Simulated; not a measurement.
# Rh4Lu2, PBE with spin-orbit coupling: a self-consistent calculation at fixed positions

Program: an electronic-structure code (development build), plane waves with its own PAW datasets. The cell is a known structure type with other elements put in, at an estimated volume. It was generated, and needn't be a real material.

## Input

Lengths are in Å, energies in eV and positions fractional. Keys for the starting density, mixing and convergence are left out.

```yaml
crystal:
  lattice:
    - [0.0, 3.703321, 3.703321]
    - [3.703321, 0.0, 3.703321]
    - [3.703321, 3.703321, 0.0]
  atoms:
    - { symbol: Rh, position: [0.625, 0.625, 0.625] }
    - { symbol: Rh, position: [0.125, 0.625, 0.625] }
    - { symbol: Rh, position: [0.625, 0.625, 0.125] }
    - { symbol: Rh, position: [0.625, 0.125, 0.625] }
    - { symbol: Lu, position: [0.0, 0.0, 0.0] }
    - { symbol: Lu, position: [0.25, 0.25, 0.25] }
kpoints:
  mp_grid: { grid: [4, 4, 4], shift: [0.0, 0.0, 0.0] }
magnetization:
  noncollinear: true
  spin_orbit: true
scf:
  occupations: { method: fermi_dirac }
hamiltonian:
  pseudopotentials: { kind: paw_fr }
  xc: pbe
basis:
  ecutwfc: 420
```

## Result

- Free energy: -55122.2489 eV per cell, -9187.0415 eV per atom (its zero depends on the PAW datasets)
- Energy extrapolated to zero smearing: -55122.1718 eV per cell
- Valence electrons: 118
- k-points at the start of the run: 8
- Spin: spinor wavefunctions, with every site's spin moment under 0.01 μB

Electrons near each atom are the smooth valence density's integral over a sphere (radii in Å: Rh 1.40, Lu 1.40). The spheres may overlap, only waves up to 11 Å⁻¹ are summed, and the values aren't ionic charges.

| Atom | Electrons |
|---|---|
| Rh 1 | 16.47 |
| Rh 2 | 16.47 |
| Rh 3 | 16.47 |
| Rh 4 | 16.47 |
| Lu 5 | 22.97 |
| Lu 6 | 22.97 |

Long-wave Fourier components of the smooth valence density, as the integral over the cell of the density times exp(-iG·r), in electrons:

| h k l | d, Å | Re | Im |
|---|---|---|---|
| 0 0 1 | 4.276 | 1.32 | -1.32 |
| 0 1 0 | 4.276 | 1.32 | -1.32 |
| 1 0 0 | 4.276 | 1.32 | -1.32 |
| 1 1 1 | 4.276 | 1.32 | 1.32 |
| 1 2 1 | 2.619 | 31.4 | 0.00 |
| 2 1 1 | 2.619 | 31.4 | 0.00 |
| 0 1 -1 | 2.619 | 31.4 | 0.00 |
| 1 0 -1 | 2.619 | 31.4 | 0.00 |
| 1 1 2 | 2.619 | 31.4 | 0.00 |
| 1 -1 0 | 2.619 | 31.4 | 0.00 |
| 0 1 2 | 2.233 | 25.0 | 25.0 |
| 0 2 1 | 2.233 | 25.0 | 25.0 |
| 1 0 2 | 2.233 | 25.0 | 25.0 |
| 1 1 -1 | 2.233 | 25.0 | -25.0 |

This state isn't known to be the ground state.
